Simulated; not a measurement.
# Co6Si6Ag3, r2SCAN: a self-consistent calculation at fixed positions

Program: an electronic-structure code (development build), plane waves with its own PAW datasets. The cell is a slab in vacuum. It was generated, and needn't be a real material.

## Input

Lengths are in Å, energies in eV and positions fractional. Keys for the starting density, mixing and convergence are left out.

```yaml
crystal:
  lattice:
    - [5.176517, 0.0, 0.0]
    - [1.444465, 3.736942, 0.0]
    - [0.0, 0.0, 23.549433]
  atoms:
    - { symbol: Co, position: [0.525905, 0.739189, 0.019763] }
    - { symbol: Co, position: [0.82356, 0.569624, 0.17064] }
    - { symbol: Co, position: [0.109715, 0.456071, 0.323571] }
    - { symbol: Co, position: [0.708747, 0.120637, 0.093191] }
    - { symbol: Co, position: [0.956518, 0.017703, 0.243776] }
    - { symbol: Co, position: [0.263404, 0.868598, 0.396036] }
    - { symbol: Si, position: [0.878496, 0.550202, 0.076175] }
    - { symbol: Si, position: [0.183815, 0.387605, 0.222221] }
    - { symbol: Si, position: [0.473039, 0.266866, 0.379947] }
    - { symbol: Si, position: [0.330895, 0.357658, 0.04054] }
    - { symbol: Si, position: [0.618889, 0.200258, 0.187642] }
    - { symbol: Si, position: [0.897975, 0.055866, 0.339909] }
    - { symbol: Ag, position: [0.243398, 0.883473, 0.137617] }
    - { symbol: Ag, position: [0.550316, 0.71371, 0.288809] }
    - { symbol: Ag, position: [0.846588, 0.553324, 0.431462] }
kpoints:
  mp_grid: { grid: [4, 5, 1], shift: [0.5, 0.0, 0.0] }
magnetization:
  spin_polarized: false
scf:
  occupations: { method: fermi_dirac, width: 0.0741 }
  lower_state_search: "off"
hamiltonian:
  pseudopotentials: { kind: paw }
  xc: r2scan
basis:
  ecutwfc: 500
```

## Result

- Free energy: -57430.1881 eV per cell, -3828.6792 eV per atom (its zero depends on the PAW datasets)
- Energy extrapolated to zero smearing: -57430.1043 eV per cell
- Valence electrons: 183
- k-points at the start of the run: 10
- Spin: not polarised

Electrons near each atom are the smooth valence density's integral over a sphere (radii in Å: Co 1.39, Si 1.40, Ag 1.40). The spheres may overlap, only waves up to 11 Å⁻¹ are summed, and the values aren't ionic charges.

| Atom | Electrons |
|---|---|
| Co 1 | 16.75 |
| Co 2 | 17.26 |
| Co 3 | 17.03 |
| Co 4 | 17.18 |
| Co 5 | 17.13 |
| Co 6 | 16.83 |
| Si 7 | 4.02 |
| Si 8 | 3.92 |
| Si 9 | 3.73 |
| Si 10 | 3.63 |
| Si 11 | 4.12 |
| Si 12 | 3.94 |
| Ag 13 | 18.02 |
| Ag 14 | 17.99 |
| Ag 15 | 17.90 |

Long-wave Fourier components of the smooth valence density, as its integral over the cell times exp(-iG·r), in electrons:

| h k l | d, Å | Re | Im |
|---|---|---|---|
| 0 0 1 | 23.549 | 13.7 | -125 |
| 0 0 2 | 11.775 | -17.9 | -2.57 |
| 0 0 3 | 7.850 | 11.5 | -34.1 |
| 0 0 4 | 5.887 | -17.1 | -3.48 |
| 1 0 0 | 4.828 | 6.71 | 12.1 |
| 1 0 1 | 4.730 | -16.4 | -2.34 |
| 1 0 -1 | 4.730 | -26.9 | 28.2 |
| 0 0 5 | 4.710 | 5.25 | -7.59 |
| 1 0 2 | 4.467 | -3.01 | 11.4 |
| 1 0 -2 | 4.467 | -41.5 | -2.51 |
| 1 0 3 | 4.113 | -21.8 | -8.28 |
| 1 0 -3 | 4.113 | -21.5 | -23.7 |
| 0 0 6 | 3.925 | -6.73 | 13.0 |
| 0 1 0 | 3.737 | -1.81 | 37.4 |

This state isn't known to be the ground state.
